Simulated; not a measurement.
# SLu, r2SCAN with spin-orbit coupling: a self-consistent calculation at fixed positions

Program: an electronic-structure code (development build), plane waves with its own PAW datasets. The cell is a known structure type with other elements put in, at an estimated volume. It was generated, and needn't be a real material.

## Input

Lengths are in Å, energies in eV and positions fractional. Keys for the starting density, mixing and convergence are left out.

```yaml
crystal:
  lattice:
    - [0.0, 2.72356, 2.72356]
    - [2.72356, 0.0, 2.72356]
    - [2.72356, 2.72356, 0.0]
  atoms:
    - { symbol: S, position: [0.5, 0.5, 0.5] }
    - { symbol: Lu, position: [0.0, 0.0, 0.0] }
kpoints:
  mp_grid: { grid: [6, 6, 6], shift: [0.0, 0.0, 0.0] }
magnetization:
  noncollinear: true
  spin_orbit: true
scf:
  occupations: { method: fermi_dirac, width: 0.0216 }
hamiltonian:
  pseudopotentials: { kind: paw_fr }
  xc: r2scan
basis:
  ecutwfc: 500
```

## Result

- Free energy: -15628.5416 eV per cell, -7814.2708 eV per atom (its zero depends on the PAW datasets)
- Energy extrapolated to zero smearing: -15628.5411 eV per cell
- Valence electrons: 31
- k-points at the start of the run: 16
- Spin: spinor wavefunctions, with every site's spin moment under 0.01 μB

Electrons near each atom are the smooth valence density's integral over a sphere (radii in Å: S 1.32, Lu 1.40). The spheres may overlap, only waves up to 11 Å⁻¹ are summed, and the values aren't ionic charges.

| Atom | Electrons |
|---|---|
| S 1 | 5.57 |
| Lu 2 | 22.93 |

Long-wave Fourier components of the smooth valence density, as its integral over the cell times exp(-iG·r), in electrons:

| h k l | d, Å | Re | Im |
|---|---|---|---|
| 1 1 1 | 3.145 | 14.8 | 0.00 |
| 0 0 1 | 3.145 | 14.8 | 0.00 |
| 0 1 0 | 3.145 | 14.8 | 0.00 |
| 1 0 0 | 3.145 | 14.8 | 0.00 |
| 0 1 1 | 2.724 | 18.4 | 0.00 |
| 1 0 1 | 2.724 | 18.4 | 0.00 |
| 1 1 0 | 2.724 | 18.4 | 0.00 |
| 1 1 2 | 1.926 | 12.7 | 0.00 |
| 1 -1 0 | 1.926 | 12.7 | 0.00 |
| 0 1 -1 | 1.926 | 12.7 | 0.00 |
| 1 0 -1 | 1.926 | 12.7 | 0.00 |
| 1 2 1 | 1.926 | 12.7 | 0.00 |
| 2 1 1 | 1.926 | 12.7 | 0.00 |
| 0 2 1 | 1.642 | 9.78 | 0.00 |

This state isn't known to be the ground state.
